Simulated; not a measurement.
# ErRbO2, a composed functional: a self-consistent calculation at fixed positions

Program: an electronic-structure code (development build), plane waves with its own PAW datasets. The cell is a known structure type with other elements put in, at an estimated volume. It was generated, and needn't be a real material.

## Input

Lengths are in Å, energies in eV and positions fractional. Keys for the starting density, mixing and convergence are left out.

```yaml
crystal:
  lattice:
    - [1.78963, 3.09973, 0.0]
    - [-1.78963, 3.09973, 0.0]
    - [0.0, -2.066487, 6.42129]
  atoms:
    - { symbol: Er, position: [0.5, 0.5, 0.5], spin: 3.0 }
    - { symbol: Rb, position: [0.0, 0.0, 0.0] }
    - { symbol: O, position: [0.22, 0.22, 0.66] }
    - { symbol: O, position: [0.78, 0.78, 0.34] }
kpoints:
  mp_grid: { grid: [4, 4, 2], shift: [0, 0, 0] }
magnetization:
  spin_polarized: true
scf:
  occupations: { method: fermi_dirac, width: 0.0322 }
hamiltonian:
  pseudopotentials: { kind: paw }
  xc:
    exchange: pbe
    correlation: pbe
    exx: [{ coeff: 0.226, omega: 1.194 }, { coeff: 0.089 }]
basis:
  ecutwfc: 420
```

## Result

The hybrid ran on the mesh above. Its free energy and density were then corrected to a 6×6×3 mesh, by adding the change that a PBE run showed between the two meshes.

- Free energy: -16495.3756 eV per cell, -4123.8439 eV per atom (its zero depends on the PAW datasets)
- Valence electrons: 43
- k-points at the start of the run: 14
- Spin: collinear
- Total spin moment of the cell: about 3.0 μB

Electrons near each atom are the smooth valence density's integral over a sphere (radii in Å: Er 1.40, Rb 1.40, O 0.95). The spheres may overlap, only waves up to 11 Å⁻¹ are summed, and the values aren't ionic charges. The spin moments are the program's own, from other spheres that don't overlap.

| Atom | Electrons | Spin moment, μB |
|---|---|---|
| Er 1 | 19.94 | 2.96 |
| Rb 2 | 7.50 | 0.00 |
| O 3 | 5.68 | 0.01 |
| O 4 | 5.68 | 0.01 |

Long-wave Fourier components of the smooth valence density, as its integral over the cell times exp(-iG·r), in electrons:

| h k l | d, Å | Re | Im |
|---|---|---|---|
| 0 0 1 | 6.421 | -18.5 | 0.00 |
| 0 0 2 | 3.211 | 15.4 | 0.00 |
| 0 1 0 | 3.060 | -8.49 | 0.00 |
| 1 0 0 | 3.060 | -8.49 | 0.00 |
| 1 1 -1 | 3.060 | -8.49 | 0.00 |
| 0 1 -1 | 2.951 | 9.81 | 0.00 |
| 1 0 -1 | 2.951 | 9.81 | 0.00 |
| 1 1 0 | 2.951 | 9.81 | 0.00 |
| 0 1 1 | 2.607 | 22.5 | 0.00 |
| 1 0 1 | 2.607 | 22.5 | 0.00 |
| 1 1 -2 | 2.607 | 22.5 | 0.00 |
| 1 1 1 | 2.415 | -3.19 | 0.00 |
| 0 1 -2 | 2.415 | -3.19 | 0.00 |
| 1 0 -2 | 2.415 | -3.19 | 0.00 |

This state isn't known to be the ground state. An open f shell has many self-consistent states, and a run often ends in a higher one.
